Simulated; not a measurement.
# Ni4Ti4O12, PBE: a self-consistent calculation at fixed positions

Program: an electronic-structure code (development build), plane waves with its own PAW datasets. The cell is disordered. It was generated, and needn't be a real material.

## Input

Lengths are in Å, energies in eV and positions fractional. Keys for the starting density, mixing and convergence are left out.

```yaml
crystal:
  lattice:
    - [5.495379, 0.268888, 1.298996]
    - [-0.522666, 5.629799, 0.743585]
    - [0.8241, -0.172834, 6.748406]
  atoms:
    - { symbol: Ni, position: [0.323714, 0.583483, 0.742095] }
    - { symbol: Ni, position: [0.839105, 0.881348, 0.793175] }
    - { symbol: Ni, position: [0.962072, 0.633105, 0.03321] }
    - { symbol: Ni, position: [0.949179, 0.421854, 0.724171] }
    - { symbol: Ti, position: [0.758852, 0.604062, 0.445025] }
    - { symbol: Ti, position: [0.06018, 0.00538, 0.198977] }
    - { symbol: Ti, position: [0.503835, 0.199692, 0.880745] }
    - { symbol: Ti, position: [0.293284, 0.634683, 0.3639] }
    - { symbol: O, position: [0.125574, 0.124113, 0.839286] }
    - { symbol: O, position: [0.462537, 0.751893, 0.013903] }
    - { symbol: O, position: [0.856289, 0.15851, 0.576209] }
    - { symbol: O, position: [0.842307, 0.202556, 0.999678] }
    - { symbol: O, position: [0.264507, 0.469181, 0.079836] }
    - { symbol: O, position: [0.628396, 0.935066, 0.221975] }
    - { symbol: O, position: [0.624036, 0.586617, 0.829018] }
    - { symbol: O, position: [0.423279, 0.05589, 0.607235] }
    - { symbol: O, position: [0.142499, 0.002013, 0.540908] }
    - { symbol: O, position: [0.261396, 0.271663, 0.538941] }
    - { symbol: O, position: [0.692989, 0.139311, 0.414465] }
    - { symbol: O, position: [0.84604, 0.33079, 0.211286] }
kpoints:
  mp_grid: { grid: [4, 3, 3], shift: [0.0, 0.0, 0.0] }
magnetization:
  spin_polarized: false
scf:
  occupations: { method: fermi_dirac }
  lower_state_search: "off"
hamiltonian:
  pseudopotentials: { kind: paw }
  xc: pbe
basis:
  ecutwfc: 420
```

## Result

- Free energy: -40130.9523 eV per cell, -2006.5476 eV per atom (its zero depends on the PAW datasets)
- Energy extrapolated to zero smearing: -40130.6862 eV per cell
- Valence electrons: 192
- k-points at the start of the run: 19
- Spin: not polarised

Electrons near each atom are the smooth valence density's integral over a sphere (radii in Å: Ni 1.38, Ti 1.40, O 0.95). The spheres may overlap, only waves up to 11 Å⁻¹ are summed, and the values aren't ionic charges.

| Atom | Electrons |
|---|---|
| Ni 1 | 17.76 |
| Ni 2 | 17.85 |
| Ni 3 | 17.80 |
| Ni 4 | 18.17 |
| Ti 5 | 10.79 |
| Ti 6 | 10.76 |
| Ti 7 | 10.84 |
| Ti 8 | 10.77 |
| O 9 | 5.54 |
| O 10 | 5.49 |
| O 11 | 5.58 |
| O 12 | 5.56 |
| O 13 | 5.54 |
| O 14 | 5.42 |
| O 15 | 5.65 |
| O 16 | 5.51 |
| O 17 | 5.51 |
| O 18 | 5.54 |
| O 19 | 5.52 |
| O 20 | 5.62 |

Long-wave Fourier components of the smooth valence density, as the integral over the cell of the density times exp(-iG·r), in electrons:

| h k l | d, Å | Re | Im |
|---|---|---|---|
| 0 0 1 | 6.350 | 10.7 | 33.1 |
| 0 1 0 | 5.671 | -15.0 | 7.29 |
| 1 0 0 | 5.301 | 26.0 | 8.32 |
| 1 0 1 | 5.015 | 9.09 | 7.57 |
| 0 1 1 | 4.466 | 0.69 | -0.27 |
| 0 1 -1 | 4.027 | -9.35 | 20.4 |
| 1 -1 0 | 3.968 | -4.43 | 13.9 |
| 1 1 1 | 3.828 | -12.9 | 5.21 |
| 1 1 0 | 3.784 | -0.89 | 9.70 |
| 1 -1 1 | 3.690 | -8.70 | 3.81 |
| 1 0 -1 | 3.513 | 8.86 | 4.26 |
| 1 0 2 | 3.270 | -16.5 | -18.5 |
| 0 0 2 | 3.175 | -14.9 | 2.10 |
| 1 -1 -1 | 3.113 | 6.42 | -11.3 |

This state isn't known to be the ground state. Spin polarisation was switched off, and a magnetic state may lie much lower.
